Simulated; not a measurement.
# F6NiMn, PBEsol +U: a self-consistent calculation at fixed positions

Program: an electronic-structure code (development build), plane waves with its own PAW datasets. The cell is a known structure type with other elements put in, at an estimated volume. It was generated, and needn't be a real material.

## Input

Lengths are in Å, energies in eV and positions fractional. Keys for the starting density, mixing and convergence are left out.

```yaml
crystal:
  lattice:
    - [0.0, 4.01625656, 4.01625656]
    - [4.01625656, 0.0, 4.01625656]
    - [4.01625656, 4.01625656, 0.0]
  atoms:
    - { symbol: F, position: [0.24575, 0.75425, 0.24575] }
    - { symbol: F, position: [0.24575, 0.75425, 0.75425] }
    - { symbol: F, position: [0.75425, 0.24575, 0.75425] }
    - { symbol: F, position: [0.75425, 0.24575, 0.24575] }
    - { symbol: F, position: [0.24575, 0.24575, 0.75425] }
    - { symbol: F, position: [0.75425, 0.75425, 0.24575] }
    - { symbol: Ni, position: [0.0, 0.0, 0.0], spin: 2, spin_axis: [0.70711, 0.70711, 0.0] }
    - { symbol: Mn, position: [0.5, 0.5, 0.5], spin: -4.5, spin_axis: [0.70711, 0.70711, 0.0] }
kpoints:
  mp_grid: { grid: [4, 4, 4], shift: [0.0, 0.0, 0.0] }
magnetization:
  noncollinear: true
  spin_orbit: false
scf:
  occupations: { method: fermi_dirac, width: 0.0159 }
hamiltonian:
  pseudopotentials: { kind: paw }
  xc: pbesol
  hubbard:
    projectors: all-electron-ortho-atomic
    sites:
      - { species: Mn, l: d, u_eff: 2.26 }
      - { species: Ni, l: d, u_eff: 5.97 }
basis:
  ecutwfc: 420
```

## Result

- Free energy: -14471.5094 eV per cell, -1808.9387 eV per atom (its zero depends on the PAW datasets)
- Energy extrapolated to zero smearing: -14471.5094 eV per cell
- Valence electrons: 75
- k-points at the start of the run: 64 (the crystal's symmetry wasn't imposed)
- Spin: spinor wavefunctions
- Total spin moment of the cell: about (-2.8, 2.2, 3.5) μB

Electrons near each atom are the smooth valence density's integral over a sphere (radii in Å: F 0.96, Ni 1.38, Mn 1.40). The spheres may overlap, only waves up to 11 Å⁻¹ are summed, and the values aren't ionic charges. The spin moments are the program's own, under a smooth weight round each atom that overlaps its neighbours', so an atom can show some of a neighbour's spin and they needn't add up to the total.

| Atom | Electrons | Spin moment (x, y, z), μB |
|---|---|---|
| F 1 | 6.64 | -0.07, 0.05, 0.08 |
| F 2 | 6.64 | -0.07, 0.05, 0.08 |
| F 3 | 6.64 | -0.07, 0.05, 0.08 |
| F 4 | 6.64 | -0.07, 0.05, 0.08 |
| F 5 | 6.64 | -0.07, 0.05, 0.08 |
| F 6 | 6.64 | -0.07, 0.05, 0.08 |
| Ni 7 | 17.61 | -0.88, 0.71, 1.12 |
| Mn 8 | 14.10 | -1.84, 1.47, 2.34 |

Eigenvalues of the Hubbard occupation matrices (spin and orbital together):

- Ni 7 3d: 0.11 0.11 0.94 0.94 1.00 1.00 1.00 1.00 1.00 1.00
- Mn 8 3d: 0.10 0.10 0.10 0.17 0.17 0.60 0.60 0.99 0.99 0.99

Long-wave Fourier components of the smooth valence density, as the integral over the cell of the density times exp(-iG·r), in electrons:

| h k l | d, Å | Re | Im |
|---|---|---|---|
| 0 0 1 | 4.638 | 4.29 | 0.00 |
| 0 1 0 | 4.638 | 4.29 | 0.00 |
| 1 0 0 | 4.638 | 4.29 | 0.00 |
| 1 1 1 | 4.638 | 4.29 | 0.00 |
| 0 1 1 | 4.016 | 38.4 | 0.00 |
| 1 0 1 | 4.016 | 38.4 | 0.00 |
| 1 1 0 | 4.016 | 38.4 | 0.00 |
| 1 2 1 | 2.840 | 12.1 | 0.00 |
| 2 1 1 | 2.840 | 12.1 | 0.00 |
| 0 1 -1 | 2.840 | 12.1 | 0.00 |
| 1 0 -1 | 2.840 | 12.1 | 0.00 |
| 1 1 2 | 2.840 | 12.1 | 0.00 |
| 1 -1 0 | 2.840 | 12.1 | 0.00 |
| 0 1 2 | 2.422 | 2.91 | 0.00 |

This state isn't known to be the ground state.
